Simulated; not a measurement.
# Be2Li2Te2, r2SCAN: a self-consistent calculation at fixed positions

Program: an electronic-structure code (development build), plane waves with its own PAW datasets. The cell is a known structure type with other elements put in, then strained and with its atoms displaced. It was generated, and needn't be a real material.

## Input

Lengths are in Å, energies in eV and positions fractional. Keys for the starting density, mixing and convergence are left out.

```yaml
crystal:
  lattice:
    - [4.3431, 0.002301, 0.007384]
    - [-2.169557, 3.768386, 0.005356]
    - [0.011979, 0.016949, 7.082003]
  atoms:
    - { symbol: Be, position: [0.317475, 0.66528, 0.000855] }
    - { symbol: Be, position: [0.681711, 0.342471, 0.498178] }
    - { symbol: Li, position: [0.99513, 0.996941, 0.164552] }
    - { symbol: Li, position: [0.988598, 0.991497, 0.651191] }
    - { symbol: Te, position: [0.313507, 0.640612, 0.378886] }
    - { symbol: Te, position: [0.662669, 0.345206, 0.890677] }
kpoints:
  mp_grid: { grid: [5, 5, 3], shift: [0.5, 0.0, 0.0] }
magnetization:
  spin_polarized: false
scf:
  occupations: { method: fermi_dirac, width: 0.0883 }
  lower_state_search: "off"
hamiltonian:
  pseudopotentials: { kind: paw }
  xc: r2scan
basis:
  ecutwfc: 500
```

## Result

- Free energy: -14586.4549 eV per cell, -2431.0758 eV per atom (its zero depends on the PAW datasets)
- Energy extrapolated to zero smearing: -14586.4076 eV per cell
- Valence electrons: 42
- k-points at the start of the run: 38
- Spin: not polarised

Electrons near each atom are the smooth valence density's integral over a sphere (radii in Å: Be 1.31, Li 1.40, Te 1.40). The spheres may overlap, only waves up to 11 Å⁻¹ are summed, and the values aren't ionic charges.

| Atom | Electrons |
|---|---|
| Be 1 | 1.59 |
| Be 2 | 1.58 |
| Li 3 | 2.60 |
| Li 4 | 2.55 |
| Te 5 | 14.16 |
| Te 6 | 14.14 |

Long-wave Fourier components of the smooth valence density, as its integral over the cell times exp(-iG·r), in electrons:

| h k l | d, Å | Re | Im |
|---|---|---|---|
| 0 0 1 | 7.082 | 0.51 | -0.95 |
| 0 1 0 | 3.769 | -10.2 | -0.43 |
| 1 0 0 | 3.765 | -6.80 | -0.54 |
| 1 -1 0 | 3.762 | -6.64 | -0.27 |
| 0 0 2 | 3.541 | 2.56 | 17.5 |
| 0 1 1 | 3.334 | 10.9 | -10.4 |
| 1 0 1 | 3.332 | -13.5 | 11.6 |
| 1 -1 1 | 3.323 | 12.2 | -12.1 |
| 1 -1 -1 | 3.321 | -12.1 | -13.2 |
| 0 1 -1 | 3.321 | -10.6 | -11.9 |
| 1 0 -1 | 3.317 | 10.7 | 13.0 |
| 0 1 2 | 2.587 | -2.32 | -13.7 |
| 1 0 2 | 2.586 | -1.71 | -9.39 |
| 1 -1 2 | 2.579 | -2.34 | -11.2 |

This state isn't known to be the ground state.
